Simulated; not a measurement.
# CmO2, r2SCAN +U with spin-orbit coupling: a self-consistent calculation at fixed positions

Program: an electronic-structure code (development build), plane waves with its own PAW datasets. The cell is strained, with displaced atoms. It was generated, and needn't be a real material.

## Input

Lengths are in Å, energies in eV and positions fractional. Keys for the starting density, mixing and convergence are left out.

```yaml
crystal:
  lattice:
    - [0.034466, 2.761265, 2.708408]
    - [2.780567, -0.023276, 2.76615]
    - [2.771949, 2.810388, -0.014657]
  atoms:
    - { symbol: Cm, position: [0.996206, 0.000721, 0.981846], spin: 7, spin_axis: [0.70222, 0.71195, -0.00371] }
    - { symbol: O, position: [0.257737, 0.255641, 0.240153] }
    - { symbol: O, position: [0.71549, 0.770577, 0.739834] }
kpoints:
  mp_grid: { grid: [6, 6, 6], shift: [0.0, 0.0, 0.0] }
magnetization:
  noncollinear: true
  spin_orbit: true
scf:
  occupations: { method: fermi_dirac, width: 0.0102 }
hamiltonian:
  pseudopotentials: { kind: paw_fr }
  xc: r2scan
  hubbard:
    projectors: all-electron-ortho-atomic
    sites: [{ species: Cm, l: f, u_eff: 4.06 }]
basis:
  ecutwfc: 500
```

## Result

- Free energy: -17314.5674 eV per cell, -5771.5225 eV per atom (its zero depends on the PAW datasets)
- Energy extrapolated to zero smearing: -17314.5673 eV per cell
- Valence electrons: 30
- k-points at the start of the run: 216
- Spin: spinor wavefunctions
- Total spin moment of the cell: about (4.1, 4.2, 0.0) μB

Electrons near each atom are the smooth valence density's integral over a sphere (radii in Å: Cm 1.40, O 0.95). The spheres may overlap, only waves up to 11 Å⁻¹ are summed, and the values aren't ionic charges. The spin moments are the program's own, under a smooth weight round each atom that overlaps its neighbours', so an atom can show some of a neighbour's spin and they needn't add up to the total.

| Atom | Electrons | Spin moment (x, y, z), μB |
|---|---|---|
| Cm 1 | 15.30 | 4.11, 4.17, -0.02 |
| O 2 | 5.66 | -0.10, -0.10, 0.00 |
| O 3 | 5.67 | -0.09, -0.09, 0.00 |

Eigenvalues of the Hubbard occupation matrices (spin and orbital together):

- Cm 1 5f: 0.01 0.01 0.01 0.02 0.02 0.02 0.06 0.79 0.98 0.99 0.99 1.00 1.00 1.00

Long-wave Fourier components of the smooth valence density, as the integral over the cell of the density times exp(-iG·r), in electrons:

| h k l | d, Å | Re | Im |
|---|---|---|---|
| 0 1 0 | 3.229 | 10.7 | -0.09 |
| 0 0 1 | 3.215 | 10.1 | 1.16 |
| 1 1 1 | 3.193 | 10.9 | 1.39 |
| 1 0 0 | 3.140 | 8.73 | 0.14 |
| 1 0 1 | 2.797 | 0.27 | -0.04 |
| 0 1 1 | 2.759 | 0.10 | 1.12 |
| 1 1 0 | 2.744 | 0.15 | 0.15 |
| 0 1 -1 | 1.985 | 11.2 | -1.49 |
| 1 1 2 | 1.974 | 11.0 | 2.04 |
| 1 2 1 | 1.961 | 11.0 | 0.57 |
| 1 -1 0 | 1.955 | 10.9 | 1.11 |
| 2 1 1 | 1.933 | 10.6 | 1.64 |
| 1 0 -1 | 1.930 | 10.8 | -0.33 |
| 1 0 2 | 1.696 | 4.30 | 1.07 |

This state isn't known to be the ground state. An open f shell has many self-consistent states, and a run often ends in a higher one.
